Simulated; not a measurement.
# S8Ta2B2, PBE: a self-consistent calculation at fixed positions

Program: an electronic-structure code (development build), plane waves with its own PAW datasets. The cell is a known structure type with other elements put in, at an estimated volume. It was generated, and needn't be a real material.

## Input

Lengths are in Å, energies in eV and positions fractional. Keys for the starting density, mixing and convergence are left out.

```yaml
crystal:
  lattice:
    - [-3.907847, 3.907847, 3.450579]
    - [3.907847, -3.907847, 3.450579]
    - [3.907847, 3.907847, -3.450579]
  atoms:
    - { symbol: S, position: [0.49, 0.32, 0.17] }
    - { symbol: S, position: [0.07, 0.4, 0.33] }
    - { symbol: S, position: [0.15, 0.32, 0.83] }
    - { symbol: S, position: [0.07, 0.74, 0.67] }
    - { symbol: S, position: [0.26, 0.93, 0.33] }
    - { symbol: S, position: [0.68, 0.51, 0.83] }
    - { symbol: S, position: [0.6, 0.93, 0.67] }
    - { symbol: S, position: [0.68, 0.85, 0.17] }
    - { symbol: Ta, position: [0.0, 0.0, 0.0] }
    - { symbol: Ta, position: [0.75, 0.25, 0.5] }
    - { symbol: B, position: [0.5, 0.5, 0.0] }
    - { symbol: B, position: [0.25, 0.75, 0.5] }
kpoints:
  mp_grid: { grid: [4, 4, 3], shift: [0.0, 0.0, 0.0] }
magnetization:
  spin_polarized: false
scf:
  occupations: { method: fermi_dirac }
  lower_state_search: "off"
hamiltonian:
  pseudopotentials: { kind: paw }
  xc: pbe
total_charge: -2
basis:
  ecutwfc: 420
```

## Result

- Free energy: -27379.5562 eV per cell, -2281.6297 eV per atom (its zero depends on the PAW datasets)
- Energy extrapolated to zero smearing: -27379.4766 eV per cell
- Valence electrons: 82
- k-points at the start of the run: 17
- Spin: not polarised

Electrons near each atom are the smooth valence density's integral over a sphere (radii in Å: S 1.32, Ta 1.40, B 1.15). The spheres may overlap, only waves up to 11 Å⁻¹ are summed, and the values aren't ionic charges.

| Atom | Electrons |
|---|---|
| S 1 | 5.69 |
| S 2 | 5.69 |
| S 3 | 5.69 |
| S 4 | 5.69 |
| S 5 | 5.69 |
| S 6 | 5.69 |
| S 7 | 5.69 |
| S 8 | 5.69 |
| Ta 9 | 11.20 |
| Ta 10 | 11.20 |
| B 11 | 3.78 |
| B 12 | 3.78 |

Long-wave Fourier components of the smooth valence density, as its integral over the cell times exp(-iG·r), in electrons:

| h k l | d, Å | Re | Im |
|---|---|---|---|
| 0 1 0 | 5.173 | 6.28 | -6.28 |
| 0 1 -1 | 5.173 | 6.28 | 6.28 |
| 1 0 0 | 5.173 | 6.28 | 6.28 |
| 1 0 -1 | 5.173 | 6.28 | -6.28 |
| 1 -1 1 | 3.908 | 27.0 | 0.00 |
| 1 -1 -1 | 3.908 | 27.0 | 0.00 |
| 1 0 1 | 3.118 | 0.34 | -0.34 |
| 1 -2 1 | 3.118 | 0.34 | 0.34 |
| 0 1 1 | 3.118 | 0.34 | 0.34 |
| 0 1 -2 | 3.118 | 0.34 | -0.34 |
| 1 0 -2 | 3.118 | 0.34 | 0.34 |
| 1 -2 0 | 3.118 | 0.34 | -0.34 |
| 2 -1 0 | 3.118 | 0.34 | -0.34 |
| 2 -1 -1 | 3.118 | 0.34 | 0.34 |

This state isn't known to be the ground state.
